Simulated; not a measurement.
# Pb2Sr2Cl, a composed functional: a self-consistent calculation at fixed positions

Program: an electronic-structure code (development build), plane waves with its own PAW datasets. The cell is a known structure type with other elements put in, at an estimated volume. It was generated, and needn't be a real material.

## Input

Lengths are in Å, energies in eV and positions fractional. Keys for the starting density, mixing and convergence are left out.

```yaml
crystal:
  lattice:
    - [0.0, 4.479341, 0.0]
    - [4.479341, 0.0, 0.0]
    - [2.239671, 2.239671, -7.446476]
  atoms:
    - { symbol: Pb, position: [0.15, 0.15, 0.7] }
    - { symbol: Pb, position: [0.85, 0.85, 0.3] }
    - { symbol: Sr, position: [0.75, 0.25, 0.5] }
    - { symbol: Sr, position: [0.25, 0.75, 0.5] }
    - { symbol: Cl, position: [0.5, 0.5, 0.0] }
kpoints:
  mp_grid: { grid: [4, 4, 3], shift: [0.0, 0.0, 0.5] }
magnetization:
  spin_polarized: false
scf:
  occupations: { method: fermi_dirac }
  lower_state_search: "off"
hamiltonian:
  pseudopotentials: { kind: paw }
  xc: { exchange: r2scan, correlation: pbesol }
basis:
  ecutwfc: 500
```

## Result

- Free energy: -32072.4208 eV per cell, -6414.4842 eV per atom (its zero depends on the PAW datasets)
- Energy extrapolated to zero smearing: -32072.3385 eV per cell
- Valence electrons: 55
- k-points at the start of the run: 17
- Spin: not polarised

Electrons near each atom are the smooth valence density's integral over a sphere (radii in Å: Pb 1.40, Sr 1.40, Cl 1.28). The spheres may overlap, only waves up to 11 Å⁻¹ are summed, and the values aren't ionic charges.

| Atom | Electrons |
|---|---|
| Pb 1 | 12.37 |
| Pb 2 | 12.37 |
| Sr 3 | 8.65 |
| Sr 4 | 8.65 |
| Cl 5 | 6.11 |

Long-wave Fourier components of the smooth valence density, as its integral over the cell times exp(-iG·r), in electrons:

| h k l | d, Å | Re | Im |
|---|---|---|---|
| 0 0 1 | 7.447 | -18.3 | 0.00 |
| 0 1 0 | 4.290 | 6.55 | 0.00 |
| 0 1 1 | 4.290 | 6.55 | 0.00 |
| 1 0 0 | 4.290 | 6.55 | 0.00 |
| 1 0 1 | 4.290 | 6.55 | 0.00 |
| 0 0 2 | 3.723 | 1.81 | 0.00 |
| 0 1 2 | 3.326 | -19.9 | 0.00 |
| 0 1 -1 | 3.326 | -19.9 | 0.00 |
| 1 0 2 | 3.326 | -19.9 | 0.00 |
| 1 0 -1 | 3.326 | -19.9 | 0.00 |
| 1 1 1 | 3.167 | 9.82 | 0.00 |
| 1 -1 0 | 3.167 | 9.82 | 0.00 |
| 1 1 2 | 2.915 | 7.61 | 0.00 |
| 1 1 0 | 2.915 | 7.61 | 0.00 |

This state isn't known to be the ground state.
